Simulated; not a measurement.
# Cl4PdK2, a composed functional: a self-consistent calculation at fixed positions

Program: an electronic-structure code (development build), plane waves with its own PAW datasets. The cell is a known structure type with other elements put in, at an estimated volume. It was generated, and needn't be a real material.

## Input

Lengths are in Å, energies in eV and positions fractional. Keys for the starting density, mixing and convergence are left out.

```yaml
crystal:
  lattice:
    - [7.27551, 0.0, 0.0]
    - [0.0, 7.27551, 0.0]
    - [0.0, 0.0, 4.231364]
  atoms:
    - { symbol: Cl, position: [0.23323, 0.23323, 0.0] }
    - { symbol: Cl, position: [0.76677, 0.23323, 0.0] }
    - { symbol: Cl, position: [0.76677, 0.76677, 0.0] }
    - { symbol: Cl, position: [0.23323, 0.76677, 0.0] }
    - { symbol: Pd, position: [0.0, 0.0, 0.0] }
    - { symbol: K, position: [0.5, 0.0, 0.5] }
    - { symbol: K, position: [0.0, 0.5, 0.5] }
kpoints:
  mp_grid: { grid: [2, 2, 3], shift: [0, 0, 0] }
magnetization:
  spin_polarized: false
scf:
  occupations: { method: fermi_dirac }
hamiltonian:
  pseudopotentials: { kind: paw }
  xc:
    exchange: hjs_pbesol
    correlation: pbesol
    exx: { coeff: 0.307, omega: 0.284 }
basis:
  ecutwfc: 420
```

## Result

The hybrid ran on the mesh above. Its free energy and density were then corrected to a 3×3×4 mesh, by adding the change that a PBEsol run showed between the two meshes.

- Free energy: -14265.2115 eV per cell, -2037.8874 eV per atom (its zero depends on the PAW datasets)
- Valence electrons: 64
- k-points at the start of the run: 6
- Spin: not polarised

Electrons near each atom are the smooth valence density's integral over a sphere (radii in Å: Cl 1.28, Pd 1.40, K 1.40). The spheres may overlap, only waves up to 11 Å⁻¹ are summed, and the values aren't ionic charges.

| Atom | Electrons |
|---|---|
| Cl 1 | 6.21 |
| Cl 2 | 6.21 |
| Cl 3 | 6.21 |
| Cl 4 | 6.21 |
| Pd 5 | 17.16 |
| K 6 | 7.80 |
| K 7 | 7.80 |

Long-wave Fourier components of the smooth valence density, as its integral over the cell times exp(-iG·r), in electrons:

| h k l | d, Å | Re | Im |
|---|---|---|---|
| 0 1 0 | 7.276 | 19.2 | 0.00 |
| 1 0 0 | 7.276 | 19.2 | 0.00 |
| 1 1 0 | 5.145 | 1.41 | 0.00 |
| 1 -1 0 | 5.145 | 1.41 | 0.00 |
| 0 0 1 | 4.231 | 21.4 | 0.00 |
| 0 1 1 | 3.658 | 15.0 | 0.00 |
| 0 1 -1 | 3.658 | 15.0 | 0.00 |
| 1 0 1 | 3.658 | 15.0 | 0.00 |
| 1 0 -1 | 3.658 | 15.0 | 0.00 |
| 0 2 0 | 3.638 | 7.52 | 0.00 |
| 2 0 0 | 3.638 | 7.52 | 0.00 |
| 1 1 1 | 3.268 | 23.2 | 0.00 |
| 1 1 -1 | 3.268 | 23.2 | 0.00 |
| 1 -1 1 | 3.268 | 23.2 | 0.00 |

This state isn't known to be the ground state.
